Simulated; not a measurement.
# Sr3P2F8, a composed functional: a self-consistent calculation at fixed positions

Program: an electronic-structure code (development build), plane waves with its own PAW datasets. The cell is a known structure type with other elements put in, at an estimated volume, with no exact symmetry. It was generated, and needn't be a real material.

## Input

Lengths are in Å, energies in eV and positions fractional. Keys for the starting density, mixing and convergence are left out.

```yaml
crystal:
  lattice:
    - [2.77396359, 4.83032927, -0.00242265]
    - [-2.808597, 4.85032517, -0.01833687]
    - [0.03102559, -3.24155686, 6.83730331]
  atoms:
    - { symbol: Sr, position: [0.958762, 0.039542, 0.024629] }
    - { symbol: Sr, position: [0.782944, 0.81693, 0.397279] }
    - { symbol: Sr, position: [0.161556, 0.278106, 0.647849] }
    - { symbol: P, position: [0.600231, 0.599462, 0.783406] }
    - { symbol: P, position: [0.429707, 0.408627, 0.208029] }
    - { symbol: F, position: [0.695374, 0.65077, 0.99506] }
    - { symbol: F, position: [0.302831, 0.313162, 0.965697] }
    - { symbol: F, position: [0.740735, 0.218034, 0.685971] }
    - { symbol: F, position: [0.731288, 0.749781, 0.698024] }
    - { symbol: F, position: [0.212154, 0.703793, 0.695702] }
    - { symbol: F, position: [0.23304, 0.756761, 0.274633] }
    - { symbol: F, position: [0.747843, 0.272184, 0.333947] }
    - { symbol: F, position: [0.283064, 0.247913, 0.282612] }
kpoints:
  mp_grid: { grid: [4, 4, 3], shift: [0.0, 0.5, 0.0] }
magnetization:
  spin_polarized: false
scf:
  occupations: { method: fermi_dirac }
  lower_state_search: "off"
hamiltonian:
  pseudopotentials: { kind: paw }
  xc:
    exchange: { pbe: { weight: 1.0, kappa: 0.705, mu: 0.206 } }
    correlation: pbe
basis:
  ecutwfc: 420
```

## Result

- Free energy: -18557.6311 eV per cell, -1427.5101 eV per atom (its zero depends on the PAW datasets)
- Energy extrapolated to zero smearing: -18557.5161 eV per cell
- Valence electrons: 96
- k-points at the start of the run: 24
- Spin: not polarised

Electrons near each atom are the smooth valence density's integral over a sphere (radii in Å: Sr 1.40, P 1.39, F 0.96). The spheres may overlap, only waves up to 11 Å⁻¹ are summed, and the values aren't ionic charges.

| Atom | Electrons |
|---|---|
| Sr 1 | 8.09 |
| Sr 2 | 8.10 |
| Sr 3 | 8.21 |
| P 4 | 7.77 |
| P 5 | 7.61 |
| F 6 | 6.94 |
| F 7 | 6.83 |
| F 8 | 6.77 |
| F 9 | 6.80 |
| F 10 | 6.76 |
| F 11 | 6.82 |
| F 12 | 6.87 |
| F 13 | 6.75 |

Long-wave Fourier components of the smooth valence density, as its integral over the cell times exp(-iG·r), in electrons:

| h k l | d, Å | Re | Im |
|---|---|---|---|
| 0 0 1 | 6.830 | -1.06 | 1.95 |
| 1 1 -1 | 4.715 | -3.77 | 1.35 |
| 0 1 0 | 4.713 | -4.17 | -2.93 |
| 1 0 0 | 4.696 | 1.63 | 3.36 |
| 0 1 -1 | 4.396 | 3.07 | 2.76 |
| 1 1 0 | 4.369 | 1.03 | 4.94 |
| 1 0 -1 | 4.357 | 3.56 | -5.20 |
| 1 1 -2 | 3.526 | -7.74 | -0.17 |
| 1 0 1 | 3.516 | -7.82 | -1.38 |
| 0 1 1 | 3.510 | -6.73 | -4.65 |
| 0 0 2 | 3.415 | -14.6 | -1.60 |
| 0 1 -2 | 3.142 | 3.71 | -1.39 |
| 1 1 1 | 3.121 | 2.62 | -7.40 |
| 1 0 -2 | 3.118 | 7.30 | 11.1 |

This state isn't known to be the ground state.
